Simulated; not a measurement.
# S4BeAl2, B3LYP: a self-consistent calculation at fixed positions

Program: an electronic-structure code (development build), plane waves with its own PAW datasets. The cell is a known structure type with other elements put in, at an estimated volume. It was generated, and needn't be a real material.

## Input

Lengths are in Å, energies in eV and positions fractional. Keys for the starting density, mixing and convergence are left out.

```yaml
crystal:
  lattice:
    - [0.0, 5.327859, 0.0]
    - [5.327859, 0.0, 0.0]
    - [2.66393, 2.66393, -4.941006]
  atoms:
    - { symbol: S, position: [0.37, 0.38, 0.74] }
    - { symbol: S, position: [0.62, 0.11, 0.26] }
    - { symbol: S, position: [0.89, 0.88, 0.74] }
    - { symbol: S, position: [0.12, 0.63, 0.26] }
    - { symbol: Be, position: [0.5, 0.5, 0.0] }
    - { symbol: Al, position: [0.75, 0.25, 0.5] }
    - { symbol: Al, position: [0.0, 0.0, 0.0] }
kpoints:
  mp_grid: { grid: [2, 2, 2], shift: [0, 0, 0] }
magnetization:
  spin_polarized: false
scf:
  occupations: { method: fermi_dirac }
hamiltonian:
  pseudopotentials: { kind: paw }
  xc: b3lyp
basis:
  ecutwfc: 420
```

## Result

The hybrid ran on the mesh above. Its free energy and density were then corrected to a 4×4×4 mesh, by adding the change that a BLYP run showed between the two meshes.

- Free energy: -4811.7140 eV per cell, -687.3877 eV per atom (its zero depends on the PAW datasets)
- Valence electrons: 32
- k-points at the start of the run: 4
- Spin: not polarised

Electrons near each atom are the smooth valence density's integral over a sphere (radii in Å: S 1.32, Be 1.31, Al 1.40). The spheres may overlap, only waves up to 11 Å⁻¹ are summed, and the values aren't ionic charges.

| Atom | Electrons |
|---|---|
| S 1 | 5.50 |
| S 2 | 5.50 |
| S 3 | 5.50 |
| S 4 | 5.50 |
| Be 5 | 1.60 |
| Al 6 | 2.51 |
| Al 7 | 2.53 |

Long-wave Fourier components of the smooth valence density, as its integral over the cell times exp(-iG·r), in electrons:

| h k l | d, Å | Re | Im |
|---|---|---|---|
| 0 1 0 | 4.690 | 0.73 | -0.96 |
| 1 0 0 | 4.690 | 0.73 | 0.96 |
| 0 1 1 | 4.690 | 0.73 | 0.96 |
| 1 0 1 | 4.690 | 0.73 | -0.96 |
| 1 -1 0 | 3.767 | 0.61 | 0.00 |
| 1 1 1 | 3.767 | 0.61 | 0.00 |
| 1 -1 1 | 2.996 | 1.41 | 10.8 |
| 1 -1 -1 | 2.996 | 1.41 | -10.8 |
| 1 1 0 | 2.996 | 1.41 | 10.8 |
| 1 1 2 | 2.996 | 1.41 | -10.8 |
| 0 1 2 | 2.802 | -0.29 | -0.38 |
| 0 1 -1 | 2.802 | -0.29 | 0.38 |
| 1 0 2 | 2.802 | -0.29 | 0.38 |
| 1 0 -1 | 2.802 | -0.29 | -0.38 |

This state isn't known to be the ground state.
